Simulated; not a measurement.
# Br6Ti2Cs2, r2SCAN: a self-consistent calculation at fixed positions

Program: an electronic-structure code (development build), plane waves with its own PAW datasets. The cell is a slab in vacuum. It was generated, and needn't be a real material.

## Input

Lengths are in Å, energies in eV and positions fractional. Keys for the starting density, mixing and convergence are left out.

```yaml
crystal:
  lattice:
    - [6.371645, 0.0, 0.0]
    - [-0.04461, 7.959288, 0.0]
    - [0.0, 0.0, 21.17839277]
  atoms:
    - { symbol: Br, position: [0.233943, 0.494168, 0.55327383] }
    - { symbol: Br, position: [0.711609, 0.270955, 0.59864754] }
    - { symbol: Br, position: [0.269748, 0.016699, 0.5499613] }
    - { symbol: Br, position: [0.720873, 0.014692, 0.45953934] }
    - { symbol: Br, position: [0.253522, 0.267306, 0.41600864] }
    - { symbol: Br, position: [0.739381, 0.521344, 0.46034435] }
    - { symbol: Ti, position: [0.993795, 0.26229, 0.50099675], spin: 1.0 }
    - { symbol: Ti, position: [0.465458, 0.254274, 0.50720299], spin: -1.0 }
    - { symbol: Cs, position: [0.723099, 0.732834, 0.59284472] }
    - { symbol: Cs, position: [0.251486, 0.762882, 0.40135246] }
kpoints:
  mp_grid: { grid: [3, 3, 1], shift: [0.0, 0.5, 0.0] }
magnetization:
  spin_polarized: true
scf:
  occupations: { method: cold, width: 0.0439 }
hamiltonian:
  pseudopotentials: { kind: paw }
  xc: r2scan
efield:
  axis: 3
  dipole_correction: true
basis:
  ecutwfc: 500
```

## Result

- Free energy: -33153.0092 eV per cell, -3315.3009 eV per atom (its zero depends on the PAW datasets)
- Energy extrapolated to zero smearing: -33153.0092 eV per cell
- Valence electrons: 84
- k-points at the start of the run: 5
- Spin: collinear
- Total spin moment of the cell: about 0.0 μB

Electrons near each atom are the smooth valence density's integral over a sphere (radii in Å: Br 1.40, Ti 1.40, Cs 1.40). The spheres may overlap, only waves up to 11 Å⁻¹ are summed, and the values aren't ionic charges. The spin moments are the program's own, from other spheres that don't overlap.

| Atom | Electrons | Spin moment, μB |
|---|---|---|
| Br 1 | 6.19 | -0.01 |
| Br 2 | 6.20 | 0.00 |
| Br 3 | 6.21 | -0.01 |
| Br 4 | 6.15 | 0.00 |
| Br 5 | 6.31 | 0.00 |
| Br 6 | 6.15 | 0.00 |
| Ti 7 | 10.78 | 1.35 |
| Ti 8 | 11.08 | -1.27 |
| Cs 9 | 6.68 | 0.00 |
| Cs 10 | 6.66 | 0.00 |

Long-wave Fourier components of the smooth valence density, as the integral over the cell of the density times exp(-iG·r), in electrons:

| h k l | d, Å | Re | Im |
|---|---|---|---|
| 0 0 1 | 21.178 | -76.1 | 1.88 |
| 0 0 2 | 10.589 | 56.1 | -3.07 |
| 0 1 0 | 7.959 | -2.87 | -20.4 |
| 0 1 1 | 7.450 | 4.10 | 19.5 |
| 0 1 -1 | 7.450 | 0.94 | 21.7 |
| 0 0 3 | 7.059 | -31.9 | 3.24 |
| 1 0 0 | 6.372 | -4.10 | -2.05 |
| 0 1 2 | 6.362 | -3.93 | -19.3 |
| 0 1 -2 | 6.362 | 0.66 | -22.6 |
| 1 0 1 | 6.101 | -3.32 | 0.55 |
| 1 0 -1 | 6.101 | 10.3 | 3.27 |
| 1 0 2 | 5.460 | 7.09 | 0.68 |
| 1 0 -2 | 5.460 | -11.0 | -3.66 |
| 0 0 4 | 5.295 | 12.2 | -2.59 |

This state isn't known to be the ground state.
